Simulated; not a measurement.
# LaO6F3, PBE: a self-consistent calculation at fixed positions

Program: an electronic-structure code (development build), plane waves with its own PAW datasets. The cell is a known structure type with other elements put in, at an estimated volume. It was generated, and needn't be a real material.

## Input

Lengths are in Å, energies in eV and positions fractional. Keys for the starting density, mixing and convergence are left out.

```yaml
crystal:
  lattice:
    - [5.491708, 3.170639, 1.411499]
    - [-5.491708, 3.170639, 1.411499]
    - [0.0, -6.341278, 1.411499]
  atoms:
    - { symbol: La, position: [0.2723, 0.2723, 0.2723] }
    - { symbol: O, position: [0.5591, 0.15312, 0.15308] }
    - { symbol: O, position: [0.15308, 0.5591, 0.15312] }
    - { symbol: O, position: [0.15312, 0.15308, 0.5591] }
    - { symbol: O, position: [0.6049, 0.86067, 0.86063] }
    - { symbol: O, position: [0.86063, 0.6049, 0.86067] }
    - { symbol: O, position: [0.86067, 0.86063, 0.6049] }
    - { symbol: F, position: [0.4255, 0.88584, 0.88586] }
    - { symbol: F, position: [0.88586, 0.4255, 0.88584] }
    - { symbol: F, position: [0.88584, 0.88586, 0.4255] }
kpoints:
  mp_grid: { grid: [5, 5, 5], shift: [0.0, 0.0, 0.0] }
magnetization:
  spin_polarized: false
scf:
  occupations: { method: cold, width: 0.0214 }
  lower_state_search: "off"
hamiltonian:
  pseudopotentials: { kind: paw }
  xc: pbe
basis:
  ecutwfc: 420
```

## Result

- Free energy: -12050.4524 eV per cell, -1205.0452 eV per atom (its zero depends on the PAW datasets)
- Energy extrapolated to zero smearing: -12050.4524 eV per cell
- Valence electrons: 68
- k-points at the start of the run: 23
- Spin: not polarised

Electrons near each atom are the smooth valence density's integral over a sphere (radii in Å: La 1.40, O 0.95, F 0.96). The spheres may overlap, only waves up to 11 Å⁻¹ are summed, and the values aren't ionic charges.

| Atom | Electrons |
|---|---|
| La 1 | 8.04 |
| O 2 | 5.94 |
| O 3 | 5.94 |
| O 4 | 5.94 |
| O 5 | 5.86 |
| O 6 | 5.86 |
| O 7 | 5.86 |
| F 8 | 7.25 |
| F 9 | 7.25 |
| F 10 | 7.25 |

Long-wave Fourier components of the smooth valence density, as its integral over the cell times exp(-iG·r), in electrons:

| h k l | d, Å | Re | Im |
|---|---|---|---|
| 1 0 -1 | 5.492 | 3.12 | 0.00 |
| 1 -1 0 | 5.492 | 3.12 | 0.00 |
| 0 1 -1 | 5.492 | 3.12 | 0.00 |
| 0 0 1 | 3.869 | 6.14 | 3.62 |
| 0 1 0 | 3.869 | 6.14 | 3.62 |
| 1 0 0 | 3.869 | 6.14 | 3.62 |
| 1 -2 1 | 3.171 | -11.8 | 4.92 |
| 2 -1 -1 | 3.171 | -11.8 | -4.92 |
| 1 1 -2 | 3.171 | -11.8 | 4.92 |
| 1 -1 1 | 3.163 | -24.8 | -3.01 |
| 1 -1 -1 | 3.163 | -24.8 | 3.01 |
| 1 1 -1 | 3.163 | -24.8 | -3.01 |
| 2 0 -2 | 2.746 | 19.5 | 0.01 |
| 2 -2 0 | 2.746 | 19.5 | -0.01 |

This state isn't known to be the ground state.
